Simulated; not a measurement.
# Cs4Sb2P4, PBE: a self-consistent calculation at fixed positions

Program: an electronic-structure code (development build), plane waves with its own PAW datasets. The cell is a known structure type with other elements put in, then strained and with its atoms displaced. It was generated, and needn't be a real material.

## Input

Lengths are in Å, energies in eV and positions fractional. Keys for the starting density, mixing and convergence are left out.

```yaml
crystal:
  lattice:
    - [-0.03032, 0.108287, 6.633731]
    - [7.117605, -3.838214, 3.217094]
    - [7.199858, 3.936533, -3.286224]
  atoms:
    - { symbol: Cs, position: [0.327989, 0.009713, 0.688933] }
    - { symbol: Cs, position: [0.662161, 0.002345, 0.299175] }
    - { symbol: Cs, position: [0.153192, 0.69043, 0.005766] }
    - { symbol: Cs, position: [0.830113, 0.325156, 0.994648] }
    - { symbol: Sb, position: [0.247697, 0.522329, 0.501006] }
    - { symbol: Sb, position: [0.766473, 0.490151, 0.499912] }
    - { symbol: P, position: [0.368884, 0.732861, 0.442173] }
    - { symbol: P, position: [0.644916, 0.269951, 0.561248] }
    - { symbol: P, position: [0.150497, 0.44558, 0.736403] }
    - { symbol: P, position: [0.831179, 0.575105, 0.26508] }
kpoints:
  mp_grid: { grid: [4, 3, 3], shift: [0.0, 0.0, 0.0] }
magnetization:
  spin_polarized: false
scf:
  occupations: { method: fermi_dirac }
  lower_state_search: "off"
hamiltonian:
  pseudopotentials: { kind: paw }
  xc: pbe
basis:
  ecutwfc: 420
```

## Result

- Free energy: -38674.0281 eV per cell, -3867.4028 eV per atom (its zero depends on the PAW datasets)
- Energy extrapolated to zero smearing: -38673.9406 eV per cell
- Valence electrons: 86
- k-points at the start of the run: 19
- Spin: not polarised

Electrons near each atom are the smooth valence density's integral over a sphere (radii in Å: Cs 1.40, Sb 1.40, P 1.39). The spheres may overlap, only waves up to 11 Å⁻¹ are summed, and the values aren't ionic charges.

| Atom | Electrons |
|---|---|
| Cs 1 | 6.69 |
| Cs 2 | 6.69 |
| Cs 3 | 6.69 |
| Cs 4 | 6.69 |
| Sb 5 | 13.54 |
| Sb 6 | 13.63 |
| P 7 | 4.75 |
| P 8 | 4.64 |
| P 9 | 4.64 |
| P 10 | 4.74 |

Long-wave Fourier components of the smooth valence density, as its integral over the cell times exp(-iG·r), in electrons:

| h k l | d, Å | Re | Im |
|---|---|---|---|
| 0 1 1 | 7.158 | 24.8 | -1.20 |
| 0 0 1 | 6.943 | -26.0 | -0.04 |
| 0 1 0 | 6.863 | -26.9 | 1.31 |
| 1 0 -1 | 6.039 | -2.88 | -0.19 |
| 1 1 0 | 5.995 | 1.67 | -0.31 |
| 1 0 0 | 5.158 | 0.95 | 0.52 |
| 1 1 -1 | 4.993 | -1.60 | 0.57 |
| 1 1 1 | 4.187 | 5.13 | 0.79 |
| 1 -1 -1 | 4.182 | -3.95 | -0.50 |
| 1 0 -2 | 4.126 | 7.62 | -0.23 |
| 0 1 2 | 4.107 | -31.8 | 0.62 |
| 1 2 0 | 4.065 | -8.78 | 0.41 |
| 0 2 1 | 4.057 | -30.0 | 2.93 |
| 0 1 -1 | 3.940 | 10.4 | -0.26 |

This state isn't known to be the ground state.
